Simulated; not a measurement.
# Mn2Sn2N6, a composed functional: a self-consistent calculation at fixed positions

Program: an electronic-structure code (development build), plane waves with its own PAW datasets. The cell is a known structure type with other elements put in, at an estimated volume. It was generated, and needn't be a real material.

## Input

Lengths are in Å, energies in eV and positions fractional. Keys for the starting density, mixing and convergence are left out.

```yaml
crystal:
  lattice:
    - [0.0, -3.067367, 4.475088]
    - [2.532434, -1.730752, -4.475088]
    - [3.279198, 1.730752, 4.475088]
  atoms:
    - { symbol: Mn, position: [0.6383, 0.3617, 0.0851] }
    - { symbol: Mn, position: [0.3617, 0.6383, 0.9149] }
    - { symbol: Sn, position: [0.8488, 0.1512, 0.4536] }
    - { symbol: Sn, position: [0.1512, 0.8488, 0.5464] }
    - { symbol: "N", position: [0.04, 0.557, 0.744] }
    - { symbol: "N", position: [0.443, 0.227, 0.744] }
    - { symbol: "N", position: [0.773, 0.96, 0.744] }
    - { symbol: "N", position: [0.96, 0.443, 0.256] }
    - { symbol: "N", position: [0.557, 0.773, 0.256] }
    - { symbol: "N", position: [0.227, 0.04, 0.256] }
kpoints:
  mp_grid: { grid: [4, 4, 4], shift: [0.0, 0.0, 0.5] }
magnetization:
  spin_polarized: false
scf:
  occupations: { method: fermi_dirac }
  lower_state_search: "off"
hamiltonian:
  pseudopotentials: { kind: paw }
  xc:
    exchange: { pbe: { weight: 1.0, kappa: 1.289, mu: 0.2762 } }
    correlation: pbe
total_charge: -2
basis:
  ecutwfc: 420
```

## Result

- Free energy: -22311.7118 eV per cell, -2231.1712 eV per atom (its zero depends on the PAW datasets)
- Energy extrapolated to zero smearing: -22311.4988 eV per cell
- Valence electrons: 90
- k-points at the start of the run: 12
- Spin: not polarised

Electrons near each atom are the smooth valence density's integral over a sphere (radii in Å: Mn 1.40, Sn 1.40, N 1.02). The spheres may overlap, only waves up to 11 Å⁻¹ are summed, and the values aren't ionic charges.

| Atom | Electrons |
|---|---|
| Mn 1 | 14.41 |
| Mn 2 | 14.41 |
| Sn 3 | 12.98 |
| Sn 4 | 12.98 |
| N 5 | 4.89 |
| N 6 | 4.89 |
| N 7 | 4.89 |
| N 8 | 4.89 |
| N 9 | 4.89 |
| N 10 | 4.89 |

Long-wave Fourier components of the smooth valence density, as its integral over the cell times exp(-iG·r), in electrons:

| h k l | d, Å | Re | Im |
|---|---|---|---|
| 1 -1 1 | 4.475 | -2.30 | 0.00 |
| 0 1 0 | 4.475 | -2.30 | 0.00 |
| 1 0 0 | 4.475 | -2.30 | 0.00 |
| 1 0 1 | 3.958 | -13.5 | 0.00 |
| 1 -1 0 | 3.958 | -13.5 | 0.00 |
| 0 1 -1 | 3.958 | -13.5 | 0.00 |
| 0 1 1 | 2.893 | -28.9 | 0.00 |
| 1 0 -1 | 2.893 | -28.9 | 0.00 |
| 1 -1 2 | 2.893 | -28.9 | 0.00 |
| 1 1 0 | 2.713 | 25.3 | 0.00 |
| 1 -2 1 | 2.713 | 25.3 | 0.00 |
| 2 -1 1 | 2.713 | 25.3 | 0.00 |
| 1 0 2 | 2.491 | 6.24 | 0.00 |
| 1 -1 -1 | 2.491 | 6.24 | 0.00 |

This state isn't known to be the ground state.
